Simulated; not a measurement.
# Rh3CaB2, a composed functional: a self-consistent calculation at fixed positions

Program: an electronic-structure code (development build), plane waves with its own PAW datasets. The cell is strained, with displaced atoms. It was generated, and needn't be a real material.

## Input

Lengths are in Å, energies in eV and positions fractional. Keys for the starting density, mixing and convergence are left out.

```yaml
crystal:
  lattice:
    - [5.503036, -0.004863, -0.003404]
    - [-2.755729, 4.757709, -0.017614]
    - [-0.00179, -0.011729, 2.862215]
  atoms:
    - { symbol: Rh, position: [0.477772, 0.993494, 0.99006] }
    - { symbol: Rh, position: [0.500021, 0.500454, 0.985256] }
    - { symbol: Rh, position: [0.007548, 0.504741, 0.029815] }
    - { symbol: Ca, position: [0.995896, 0.985896, 0.503134] }
    - { symbol: B, position: [0.308438, 0.657722, 0.512385] }
    - { symbol: B, position: [0.653677, 0.312256, 0.480504] }
kpoints:
  mp_grid: { grid: [4, 4, 6], shift: [0.5, 0.0, 0.5] }
magnetization:
  spin_polarized: false
scf:
  occupations: { method: fermi_dirac, width: 0.0855 }
  lower_state_search: "off"
hamiltonian:
  pseudopotentials: { kind: paw }
  xc:
    exchange: { pbe: { weight: 1.0, kappa: 0.725, mu: 0.2129 } }
    correlation: pbesol
basis:
  ecutwfc: 420
```

## Result

- Free energy: -21348.1462 eV per cell, -3558.0244 eV per atom (its zero depends on the PAW datasets)
- Energy extrapolated to zero smearing: -21348.1324 eV per cell
- Valence electrons: 67
- k-points at the start of the run: 48
- Spin: not polarised

Electrons near each atom are the smooth valence density's integral over a sphere (radii in Å: Rh 1.40, Ca 1.40, B 1.15). The spheres may overlap, only waves up to 11 Å⁻¹ are summed, and the values aren't ionic charges.

| Atom | Electrons |
|---|---|
| Rh 1 | 16.83 |
| Rh 2 | 16.68 |
| Rh 3 | 16.85 |
| Ca 4 | 8.65 |
| B 5 | 3.38 |
| B 6 | 3.21 |

Long-wave Fourier components of the smooth valence density, as its integral over the cell times exp(-iG·r), in electrons:

| h k l | d, Å | Re | Im |
|---|---|---|---|
| 1 -1 0 | 4.767 | -8.78 | -1.65 |
| 1 0 0 | 4.759 | -8.30 | -2.68 |
| 0 1 0 | 4.755 | -8.45 | 1.52 |
| 0 0 1 | 2.862 | 22.6 | -0.28 |
| 2 -1 0 | 2.752 | -2.84 | 3.12 |
| 1 -2 0 | 2.749 | -2.60 | -1.47 |
| 1 1 0 | 2.745 | -2.43 | 0.09 |
| 0 1 -1 | 2.461 | -12.3 | -1.18 |
| 1 0 -1 | 2.458 | -12.8 | 1.24 |
| 1 -1 1 | 2.457 | -12.3 | 1.64 |
| 1 -1 -1 | 2.450 | -12.1 | -2.42 |
| 1 0 1 | 2.447 | -12.4 | -4.51 |
| 0 1 1 | 2.443 | -12.5 | 1.78 |
| 2 -2 0 | 2.383 | 29.0 | 0.77 |

This state isn't known to be the ground state.
